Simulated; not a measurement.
# B2Ir3Lu, PBE: a self-consistent calculation at fixed positions

Program: an electronic-structure code (development build), plane waves with its own PAW datasets. The cell is a known structure type with other elements put in, then strained and with its atoms displaced. It was generated, and needn't be a real material.

## Input

Lengths are in Å, energies in eV and positions fractional. Keys for the starting density, mixing and convergence are left out.

```yaml
crystal:
  lattice:
    - [5.301107, -0.000825, -0.00039]
    - [-2.651268, 4.592259, -0.000238]
    - [-0.000219, -0.000281, 2.97822]
  atoms:
    - { symbol: B, position: [0.355234, 0.67727, 0.995193] }
    - { symbol: B, position: [0.673073, 0.305813, 0.006817] }
    - { symbol: Ir, position: [0.458105, 0.002328, 0.570789] }
    - { symbol: Ir, position: [0.542216, 0.516605, 0.545127] }
    - { symbol: Ir, position: [0.975819, 0.428358, 0.502193] }
    - { symbol: Lu, position: [0.010456, 0.980824, 0.936102] }
kpoints:
  mp_grid: { grid: [4, 4, 6], shift: [0.0, 0.0, 0.0] }
magnetization:
  spin_polarized: false
scf:
  occupations: { method: fermi_dirac }
  lower_state_search: "off"
hamiltonian:
  pseudopotentials: { kind: paw }
  xc: pbe
basis:
  ecutwfc: 420
```

## Result

- Free energy: -50851.7325 eV per cell, -8475.2887 eV per atom (its zero depends on the PAW datasets)
- Energy extrapolated to zero smearing: -50851.7037 eV per cell
- Valence electrons: 82
- k-points at the start of the run: 52
- Spin: not polarised

Electrons near each atom are the smooth valence density's integral over a sphere (radii in Å: B 1.15, Ir 1.40, Lu 1.40). The spheres may overlap, only waves up to 11 Å⁻¹ are summed, and the values aren't ionic charges.

| Atom | Electrons |
|---|---|
| B 1 | 3.35 |
| B 2 | 3.90 |
| Ir 3 | 16.89 |
| Ir 4 | 16.61 |
| Ir 5 | 16.63 |
| Lu 6 | 23.28 |

Long-wave Fourier components of the smooth valence density, as the integral over the cell of the density times exp(-iG·r), in electrons:

| h k l | d, Å | Re | Im |
|---|---|---|---|
| 0 1 0 | 4.592 | 7.10 | -2.23 |
| 1 -1 0 | 4.592 | 5.71 | -5.42 |
| 1 0 0 | 4.590 | 5.95 | 0.92 |
| 0 0 1 | 2.978 | -9.74 | 14.0 |
| 1 -2 0 | 2.651 | 6.50 | -13.2 |
| 1 1 0 | 2.651 | 10.4 | -9.52 |
| 2 -1 0 | 2.651 | 8.35 | 4.85 |
| 0 1 -1 | 2.499 | 21.7 | -2.64 |
| 1 0 -1 | 2.499 | 18.6 | -2.60 |
| 1 -1 -1 | 2.499 | 17.3 | -6.22 |
| 1 -1 1 | 2.499 | 22.1 | 3.05 |
| 0 1 1 | 2.498 | 19.9 | 11.5 |
| 1 0 1 | 2.498 | 20.2 | -1.73 |
| 0 2 0 | 2.296 | 31.2 | 7.20 |

This state isn't known to be the ground state.
